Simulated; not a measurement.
# Tm2O2I2, a composed functional: a self-consistent calculation at fixed positions

Program: an electronic-structure code (development build), plane waves with its own PAW datasets. The cell matches entry 9009188 of the Crystallography Open Database, at 1.013 times its volume per atom.

## Input

Lengths are in Å, energies in eV and positions fractional. Keys for the starting density, mixing and convergence are left out.

```yaml
crystal:
  lattice:
    - [3.91148, 0.0, 0.0]
    - [0.0, 3.91148, 0.0]
    - [0.0, 0.0, 9.222858]
  atoms:
    - { symbol: Tm, position: [0.0, 0.5, 0.125], spin: 2.0 }
    - { symbol: Tm, position: [0.5, 0.0, 0.875], spin: -2.0 }
    - { symbol: O, position: [0.0, 0.0, 0.0] }
    - { symbol: O, position: [0.5, 0.5, 0.0] }
    - { symbol: I, position: [0.0, 0.5, 0.68] }
    - { symbol: I, position: [0.5, 0.0, 0.32] }
kpoints:
  mp_grid: { grid: [5, 5, 2], shift: [0, 0, 0] }
magnetization:
  spin_polarized: true
scf:
  occupations: { method: fermi_dirac, width: 0.0592 }
hamiltonian:
  pseudopotentials: { kind: paw }
  xc: { preset: r2scan0, exx: 0.227 }
basis:
  ecutwfc: 500
```

## Result

- Free energy: -42042.3980 eV per cell, -7007.0663 eV per atom (its zero depends on the PAW datasets)
- Energy extrapolated to zero smearing: -42042.3980 eV per cell
- Valence electrons: 92
- k-points at the start of the run: 12
- Spin: collinear
- Total spin moment of the cell: about 0.0 μB

Electrons near each atom are the smooth valence density's integral over a sphere (radii in Å: Tm 1.40, O 0.95, I 1.40). The spheres may overlap, only waves up to 11 Å⁻¹ are summed, and the values aren't ionic charges. The spin moments are the program's own, from other spheres that don't overlap.

| Atom | Electrons | Spin moment, μB |
|---|---|---|
| Tm 1 | 20.67 | 1.99 |
| Tm 2 | 20.67 | -1.99 |
| O 3 | 5.78 | 0.00 |
| O 4 | 5.78 | 0.00 |
| I 5 | 15.17 | 0.00 |
| I 6 | 15.17 | 0.00 |

Long-wave Fourier components of the smooth valence density, as its integral over the cell times exp(-iG·r), in electrons:

| h k l | d, Å | Re | Im |
|---|---|---|---|
| 0 0 1 | 9.223 | 28.9 | 0.00 |
| 0 0 2 | 4.611 | -5.96 | 0.00 |
| 0 1 1 | 3.601 | 0.00 | 2.90 |
| 0 1 -1 | 3.601 | -0.01 | -2.90 |
| 1 0 1 | 3.601 | -0.01 | -2.90 |
| 1 0 -1 | 3.601 | 0.00 | 2.90 |
| 0 0 3 | 3.074 | 6.97 | 0.00 |
| 0 1 2 | 2.983 | 0.00 | 46.5 |
| 0 1 -2 | 2.983 | 0.00 | -46.5 |
| 1 0 2 | 2.983 | 0.00 | -46.5 |
| 1 0 -2 | 2.983 | 0.00 | 46.5 |
| 1 1 0 | 2.766 | -39.6 | 0.00 |
| 1 -1 0 | 2.766 | -39.6 | 0.00 |
| 1 1 1 | 2.649 | -4.32 | -0.01 |

This state isn't known to be the ground state. A hybrid can settle in a wrong state on a partly filled d or f shell, so these values are doubtful.
